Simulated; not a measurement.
# Fe2B2Tm, PBE: a self-consistent calculation at fixed positions

Program: an electronic-structure code (development build), plane waves with its own PAW datasets. The cell is strained, with displaced atoms. It was generated, and needn't be a real material.

## Input

Lengths are in Å, energies in eV and positions fractional. Keys for the starting density, mixing and convergence are left out.

```yaml
crystal:
  lattice:
    - [0.00977, 3.561025, -0.029694]
    - [3.482002, 0.00977, -0.037863]
    - [1.796316, 1.824947, -4.728478]
  atoms:
    - { symbol: Fe, position: [0.722153, 0.22489, 0.524582] }
    - { symbol: Fe, position: [0.305237, 0.763241, 0.479491] }
    - { symbol: B, position: [0.340007, 0.369516, 0.244603] }
    - { symbol: B, position: [0.6172, 0.653903, 0.780088] }
    - { symbol: Tm, position: [0.090539, 0.065839, 0.975209] }
kpoints:
  mp_grid: { grid: [5, 6, 4], shift: [0.0, 0.0, 0.5] }
magnetization:
  spin_polarized: false
scf:
  occupations: { method: fermi_dirac }
  lower_state_search: "off"
hamiltonian:
  pseudopotentials: { kind: paw }
  xc: pbe
basis:
  ecutwfc: 420
```

## Result

- Free energy: -22184.5529 eV per cell, -4436.9106 eV per atom (its zero depends on the PAW datasets)
- Energy extrapolated to zero smearing: -22184.3137 eV per cell
- Valence electrons: 61
- k-points at the start of the run: 60
- Spin: not polarised

Electrons near each atom are the smooth valence density's integral over a sphere (radii in Å: Fe 1.40, B 1.15, Tm 1.40). The spheres may overlap, only waves up to 11 Å⁻¹ are summed, and the values aren't ionic charges.

| Atom | Electrons |
|---|---|
| Fe 1 | 16.40 |
| Fe 2 | 16.27 |
| B 3 | 2.91 |
| B 4 | 2.94 |
| Tm 5 | 21.19 |

Long-wave Fourier components of the smooth valence density, as its integral over the cell times exp(-iG·r), in electrons:

| h k l | d, Å | Re | Im |
|---|---|---|---|
| 0 0 1 | 4.693 | -7.84 | 3.31 |
| 1 0 1 | 3.348 | 15.5 | -7.23 |
| 1 0 0 | 3.311 | 5.72 | -8.77 |
| 0 1 1 | 3.287 | 13.9 | -3.83 |
| 0 1 0 | 3.241 | 16.1 | -6.39 |
| 1 1 1 | 2.496 | -8.37 | -9.08 |
| 1 -1 0 | 2.483 | -4.24 | 0.76 |
| 1 0 2 | 2.370 | 14.2 | -3.48 |
| 0 1 2 | 2.353 | 10.8 | -1.59 |
| 0 0 2 | 2.347 | 29.4 | 3.85 |
| 1 0 -1 | 2.331 | 18.6 | -9.05 |
| 0 1 -1 | 2.303 | 7.22 | -7.32 |
| 1 1 2 | 2.229 | 28.9 | -9.31 |
| 1 -1 -1 | 2.198 | 29.6 | -5.72 |

This state isn't known to be the ground state.
